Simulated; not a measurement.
# Se2K6, r2SCAN: a self-consistent calculation at fixed positions

Program: an electronic-structure code (development build), plane waves with its own PAW datasets. The cell is a known structure type with other elements put in, at an estimated volume. It was generated, and needn't be a real material.

## Input

Lengths are in Å, energies in eV and positions fractional. Keys for the starting density, mixing and convergence are left out.

```yaml
crystal:
  lattice:
    - [3.088879, 5.350091, 0.0]
    - [-3.088879, 5.350091, 0.0]
    - [0.0, 0.0, 10.932573]
  atoms:
    - { symbol: Se, position: [0.3333, 0.3334, 0.25] }
    - { symbol: Se, position: [0.6666, 0.6667, 0.75] }
    - { symbol: K, position: [0.0, 0.0, 0.25] }
    - { symbol: K, position: [0.0, 0.0, 0.75] }
    - { symbol: K, position: [0.3333, 0.3334, 0.583] }
    - { symbol: K, position: [0.6666, 0.6667, 0.083] }
    - { symbol: K, position: [0.3333, 0.3334, 0.917] }
    - { symbol: K, position: [0.6667, 0.6667, 0.417] }
kpoints:
  mp_grid: { grid: [4, 4, 2], shift: [0.0, 0.0, 0.5] }
magnetization:
  spin_polarized: false
scf:
  occupations: { method: fermi_dirac }
  lower_state_search: "off"
hamiltonian:
  pseudopotentials: { kind: paw }
  xc: r2scan
basis:
  ecutwfc: 500
```

## Result

- Free energy: -20216.9184 eV per cell, -2527.1148 eV per atom (its zero depends on the PAW datasets)
- Energy extrapolated to zero smearing: -20216.8271 eV per cell
- Valence electrons: 86
- k-points at the start of the run: 16
- Spin: not polarised

Electrons near each atom are the smooth valence density's integral over a sphere (radii in Å: Se 1.40, K 1.40). The spheres may overlap, only waves up to 11 Å⁻¹ are summed, and the values aren't ionic charges.

| Atom | Electrons |
|---|---|
| Se 1 | 14.87 |
| Se 2 | 14.87 |
| K 3 | 7.82 |
| K 4 | 7.82 |
| K 5 | 7.80 |
| K 6 | 7.80 |
| K 7 | 7.80 |
| K 8 | 7.80 |

Long-wave Fourier components of the smooth valence density, as its integral over the cell times exp(-iG·r), in electrons:

| h k l | d, Å | Re | Im |
|---|---|---|---|
| 0 0 2 | 5.466 | -28.5 | 0.00 |
| 0 1 0 | 5.350 | -14.1 | 0.01 |
| 1 0 0 | 5.350 | -14.1 | -0.01 |
| 1 1 0 | 5.350 | -14.1 | 0.00 |
| 0 1 1 | 4.806 | -12.4 | 0.00 |
| 0 1 -1 | 4.806 | 12.4 | 0.00 |
| 1 0 1 | 4.806 | -12.4 | -0.01 |
| 1 0 -1 | 4.806 | 12.4 | 0.00 |
| 1 1 1 | 4.806 | 12.4 | 0.00 |
| 1 1 -1 | 4.806 | -12.4 | 0.00 |
| 0 1 2 | 3.824 | -5.43 | 0.00 |
| 0 1 -2 | 3.824 | -5.43 | 0.00 |
| 1 0 2 | 3.824 | -5.43 | 0.01 |
| 1 0 -2 | 3.824 | -5.43 | 0.00 |

This state isn't known to be the ground state.
